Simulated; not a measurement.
# Ni4C3B4Y3, PBE: a self-consistent calculation at fixed positions

Program: an electronic-structure code (development build), plane waves with its own PAW datasets. The cell is a crystal's, with a point defect. It was generated, and needn't be a real material.

## Input

Lengths are in Å, energies in eV and positions fractional. Keys for the starting density, mixing and convergence are left out.

```yaml
crystal:
  lattice:
    - [0.009198, 3.508919, -0.01527]
    - [3.455256, 0.009198, -0.006233]
    - [1.75468, 1.81407, -12.645584]
  atoms:
    - { symbol: Ni, position: [0.109929, 0.609536, 0.795699] }
    - { symbol: Ni, position: [0.59264, 0.11255, 0.789825] }
    - { symbol: Ni, position: [0.910229, 0.420162, 0.194524] }
    - { symbol: Ni, position: [0.407675, 0.885991, 0.203775] }
    - { symbol: C, position: [0.143732, 0.130437, 0.702193] }
    - { symbol: B, position: [0.851302, 0.84834, 0.292091] }
    - { symbol: B, position: [0.591215, 0.578631, 0.880912] }
    - { symbol: B, position: [0.452964, 0.450895, 0.113668] }
    - { symbol: "Y", position: [0.977412, 0.994704, 0.001226] }
    - { symbol: C, position: [0.213162, 0.210592, 0.589924] }
    - { symbol: B, position: [0.809651, 0.791017, 0.404502] }
    - { symbol: C, position: [0.498711, 0.472516, 0.000401] }
    - { symbol: "Y", position: [0.274069, 0.284838, 0.400807] }
    - { symbol: "Y", position: [0.705118, 0.696749, 0.601362] }
kpoints:
  mp_grid: { grid: [5, 5, 2], shift: [0.5, 0.0, 0.5] }
magnetization:
  spin_polarized: false
scf:
  occupations: { method: fermi_dirac }
  lower_state_search: "off"
hamiltonian:
  pseudopotentials: { kind: paw }
  xc: pbe
basis:
  ecutwfc: 420
```

## Result

- Free energy: -36285.3945 eV per cell, -2591.8139 eV per atom (its zero depends on the PAW datasets)
- Energy extrapolated to zero smearing: -36285.3110 eV per cell
- Valence electrons: 129
- k-points at the start of the run: 25
- Spin: not polarised

Electrons near each atom are the smooth valence density's integral over a sphere (radii in Å: Ni 1.38, C 1.06, B 1.15, Y 1.40). The spheres may overlap, only waves up to 11 Å⁻¹ are summed, and the values aren't ionic charges.

| Atom | Electrons |
|---|---|
| Ni 1 | 18.29 |
| Ni 2 | 18.26 |
| Ni 3 | 18.29 |
| Ni 4 | 18.27 |
| C 5 | 4.12 |
| B 6 | 3.44 |
| B 7 | 3.40 |
| B 8 | 3.62 |
| Y 9 | 9.08 |
| C 10 | 4.16 |
| B 11 | 3.41 |
| C 12 | 4.35 |
| Y 13 | 9.20 |
| Y 14 | 9.12 |

Long-wave Fourier components of the smooth valence density, as its integral over the cell times exp(-iG·r), in electrons:

| h k l | d, Å | Re | Im |
|---|---|---|---|
| 0 0 1 | 12.634 | 14.6 | 1.97 |
| 0 0 2 | 6.317 | -39.5 | -4.50 |
| 0 0 3 | 4.212 | -30.4 | -3.56 |
| 1 0 1 | 3.480 | 0.69 | 1.39 |
| 1 0 0 | 3.471 | 0.79 | -1.99 |
| 0 1 1 | 3.425 | 1.03 | 3.59 |
| 0 1 0 | 3.422 | -1.08 | 0.77 |
| 1 0 2 | 3.249 | 8.07 | 1.55 |
| 1 0 -1 | 3.229 | 3.47 | 2.85 |
| 0 1 2 | 3.201 | 4.54 | -1.30 |
| 0 1 -1 | 3.193 | -0.41 | -0.10 |
| 0 0 4 | 3.159 | 16.1 | 1.91 |
| 1 0 3 | 2.894 | -3.84 | 0.11 |
| 1 0 -2 | 2.871 | -2.98 | 2.33 |

This state isn't known to be the ground state.
